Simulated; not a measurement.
# Sn4Sb4, PBE: a self-consistent calculation at fixed positions

Program: an electronic-structure code (development build), plane waves with its own PAW datasets. The cell is strained, with displaced atoms. It was generated, and needn't be a real material.

## Input

Lengths are in Å, energies in eV and positions fractional. Keys for the starting density, mixing and convergence are left out.

```yaml
crystal:
  lattice:
    - [7.179337, -0.00245, 0.015721]
    - [-0.00245, 7.260071, 0.011457]
    - [0.007861, 0.005728, 3.615523]
  atoms:
    - { symbol: Sn, position: [0.236837, 0.250866, 0.498448] }
    - { symbol: Sn, position: [0.265575, 0.740328, 0.512047] }
    - { symbol: Sn, position: [0.751256, 0.240772, 0.489789] }
    - { symbol: Sn, position: [0.737933, 0.745315, 0.487176] }
    - { symbol: Sb, position: [0.995327, 0.009514, 0.035114] }
    - { symbol: Sb, position: [0.990821, 0.501945, 0.039444] }
    - { symbol: Sb, position: [0.501365, 0.009553, 0.998515] }
    - { symbol: Sb, position: [0.529186, 0.528495, 0.060298] }
kpoints:
  mp_grid: { grid: [3, 3, 5], shift: [0.5, 0.5, 0.5] }
magnetization:
  spin_polarized: false
scf:
  occupations: { method: fermi_dirac }
  lower_state_search: "off"
hamiltonian:
  pseudopotentials: { kind: paw }
  xc: pbe
basis:
  ecutwfc: 420
```

## Result

- Free energy: -50032.0801 eV per cell, -6254.0100 eV per atom (its zero depends on the PAW datasets)
- Energy extrapolated to zero smearing: -50031.9832 eV per cell
- Valence electrons: 116
- k-points at the start of the run: 23
- Spin: not polarised

Electrons near each atom are the smooth valence density's integral over a sphere (radii in Å: Sn 1.40, Sb 1.40). The spheres may overlap, only waves up to 11 Å⁻¹ are summed, and the values aren't ionic charges.

| Atom | Electrons |
|---|---|
| Sn 1 | 12.22 |
| Sn 2 | 12.22 |
| Sn 3 | 12.27 |
| Sn 4 | 12.35 |
| Sb 5 | 13.10 |
| Sb 6 | 13.10 |
| Sb 7 | 13.11 |
| Sb 8 | 13.20 |

Long-wave Fourier components of the smooth valence density, as its integral over the cell times exp(-iG·r), in electrons:

| h k l | d, Å | Re | Im |
|---|---|---|---|
| 0 1 0 | 7.260 | -0.30 | 0.94 |
| 1 0 0 | 7.179 | -0.84 | 3.79 |
| 1 -1 0 | 5.107 | 0.11 | 3.59 |
| 1 1 0 | 5.103 | -0.68 | -6.29 |
| 0 2 0 | 3.630 | 2.53 | -8.94 |
| 0 0 1 | 3.615 | 1.96 | -9.12 |
| 2 0 0 | 3.590 | 2.82 | -3.03 |
| 0 1 1 | 3.240 | 1.09 | 4.30 |
| 1 -2 0 | 3.240 | 0.20 | -0.72 |
| 1 2 0 | 3.239 | 2.64 | 5.62 |
| 1 0 1 | 3.235 | 3.63 | 1.37 |
| 0 1 -1 | 3.232 | 1.22 | -3.12 |
| 1 0 -1 | 3.224 | -1.66 | 3.46 |
| 2 -1 0 | 3.219 | 2.11 | 1.88 |

This state isn't known to be the ground state.
